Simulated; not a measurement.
# Hg2Mo4Se4, r2SCAN: a self-consistent calculation at fixed positions

Program: an electronic-structure code (development build), plane waves with its own PAW datasets. The cell is a known structure type with other elements put in, at an estimated volume. It was generated, and needn't be a real material.

## Input

Lengths are in Å, energies in eV and positions fractional. Keys for the starting density, mixing and convergence are left out.

```yaml
crystal:
  lattice:
    - [6.974697, 0.0, 0.0]
    - [0.0, 8.802797, 0.0]
    - [0.0, 0.0, 4.014611]
  atoms:
    - { symbol: Hg, position: [0.5, 0.5, 0.0] }
    - { symbol: Hg, position: [0.0, 0.0, 0.0] }
    - { symbol: Mo, position: [0.39222, 0.83311, 0.5] }
    - { symbol: Mo, position: [0.60778, 0.16689, 0.5] }
    - { symbol: Mo, position: [0.89222, 0.66689, 0.5] }
    - { symbol: Mo, position: [0.10778, 0.33311, 0.5] }
    - { symbol: Se, position: [0.23025, 0.59445, 0.0] }
    - { symbol: Se, position: [0.76975, 0.40555, 0.0] }
    - { symbol: Se, position: [0.73025, 0.90555, 0.0] }
    - { symbol: Se, position: [0.26975, 0.09445, 0.0] }
kpoints:
  mp_grid: { grid: [3, 2, 5], shift: [0.0, 0.5, 0.0] }
magnetization:
  spin_polarized: false
scf:
  occupations: { method: fermi_dirac }
  lower_state_search: "off"
hamiltonian:
  pseudopotentials: { kind: paw }
  xc: r2scan
basis:
  ecutwfc: 500
```

## Result

- Free energy: -69416.0253 eV per cell, -6941.6025 eV per atom (its zero depends on the PAW datasets)
- Energy extrapolated to zero smearing: -69415.6563 eV per cell
- Valence electrons: 160
- k-points at the start of the run: 6
- Spin: not polarised

Electrons near each atom are the smooth valence density's integral over a sphere (radii in Å: Hg 1.40, Mo 1.40, Se 1.40). The spheres may overlap, only waves up to 11 Å⁻¹ are summed, and the values aren't ionic charges.

| Atom | Electrons |
|---|---|
| Hg 1 | 19.44 |
| Hg 2 | 19.44 |
| Mo 3 | 12.10 |
| Mo 4 | 12.10 |
| Mo 5 | 12.10 |
| Mo 6 | 12.10 |
| Se 7 | 15.57 |
| Se 8 | 15.57 |
| Se 9 | 15.57 |
| Se 10 | 15.57 |

Long-wave Fourier components of the smooth valence density, as its integral over the cell times exp(-iG·r), in electrons:

| h k l | d, Å | Re | Im |
|---|---|---|---|
| 1 1 0 | 5.467 | 10.6 | 0.00 |
| 1 -1 0 | 5.467 | 10.6 | 0.00 |
| 0 2 0 | 4.401 | 30.4 | 0.00 |
| 0 0 1 | 4.015 | 41.6 | 0.00 |
| 1 2 0 | 3.722 | -25.0 | 0.00 |
| 1 -2 0 | 3.722 | 25.0 | 0.00 |
| 2 0 0 | 3.487 | -10.5 | 0.00 |
| 2 1 0 | 3.242 | -21.4 | 0.00 |
| 2 -1 0 | 3.242 | 21.4 | 0.00 |
| 1 1 1 | 3.236 | 34.6 | 0.00 |
| 1 1 -1 | 3.236 | 34.6 | 0.00 |
| 1 -1 1 | 3.236 | 34.6 | 0.00 |
| 1 -1 -1 | 3.236 | 34.6 | 0.00 |
| 0 2 1 | 2.966 | 56.0 | 0.00 |

This state isn't known to be the ground state.
